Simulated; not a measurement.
# Fe2AlB2, a composed functional: a self-consistent calculation at fixed positions

Program: an electronic-structure code (development build), plane waves with its own PAW datasets. The cell matches entry 4343330 of the Crystallography Open Database, at 1.013 times its volume per atom.

## Input

Lengths are in Å, energies in eV and positions fractional. Keys for the starting density, mixing and convergence are left out.

```yaml
crystal:
  lattice:
    - [2.934238, 0.0, 0.0]
    - [1.467119, -5.52315, 0.0]
    - [0.0, 0.0, -2.868557]
  atoms:
    - { symbol: Fe, position: [0.14596, 0.70808, 0.0] }
    - { symbol: Fe, position: [0.85404, 0.29192, 0.0] }
    - { symbol: Al, position: [0.5, 0.0, 0.5] }
    - { symbol: B, position: [0.7068, 0.5864, 0.5] }
    - { symbol: B, position: [0.2932, 0.4136, 0.5] }
kpoints:
  mp_grid: { grid: [5, 2, 5], shift: [0, 0, 0] }
magnetization:
  spin_polarized: false
scf:
  occupations: { method: fermi_dirac, width: 0.0213 }
hamiltonian:
  pseudopotentials: { kind: paw }
  xc:
    exchange: pbe
    correlation: pbe
    exx: { coeff: 0.243, omega: 0.11 }
basis:
  ecutwfc: 420
```

## Result

The hybrid ran on the mesh above. Its free energy and density were then corrected to a 6×3×6 mesh, by adding the change that a PBE run showed between the two meshes.

- Free energy: -9806.8224 eV per cell, -1961.3645 eV per atom (its zero depends on the PAW datasets)
- Valence electrons: 41
- k-points at the start of the run: 18
- Spin: not polarised

Electrons near each atom are the smooth valence density's integral over a sphere (radii in Å: Fe 1.40, Al 1.40, B 1.15). The spheres may overlap, only waves up to 11 Å⁻¹ are summed, and the values aren't ionic charges.

| Atom | Electrons |
|---|---|
| Fe 1 | 16.46 |
| Fe 2 | 16.46 |
| Al 3 | 2.52 |
| B 4 | 3.39 |
| B 5 | 3.39 |

Long-wave Fourier components of the smooth valence density, as its integral over the cell times exp(-iG·r), in electrons:

| h k l | d, Å | Re | Im |
|---|---|---|---|
| 0 1 0 | 5.523 | -9.65 | 0.00 |
| 0 0 1 | 2.869 | 19.6 | 0.00 |
| 1 0 0 | 2.836 | 12.5 | 0.00 |
| 1 1 0 | 2.836 | 12.5 | 0.00 |
| 0 2 0 | 2.762 | -17.4 | 0.00 |
| 0 1 1 | 2.546 | -3.81 | 0.00 |
| 0 1 -1 | 2.546 | -3.81 | 0.00 |
| 1 2 0 | 2.295 | -16.4 | 0.00 |
| 1 -1 0 | 2.295 | -16.4 | 0.00 |
| 1 0 1 | 2.017 | 10.5 | 0.00 |
| 1 0 -1 | 2.017 | 10.5 | 0.00 |
| 1 1 1 | 2.017 | 10.5 | 0.00 |
| 1 1 -1 | 2.017 | 10.5 | 0.00 |
| 0 2 1 | 1.990 | -14.7 | 0.00 |

This state isn't known to be the ground state.
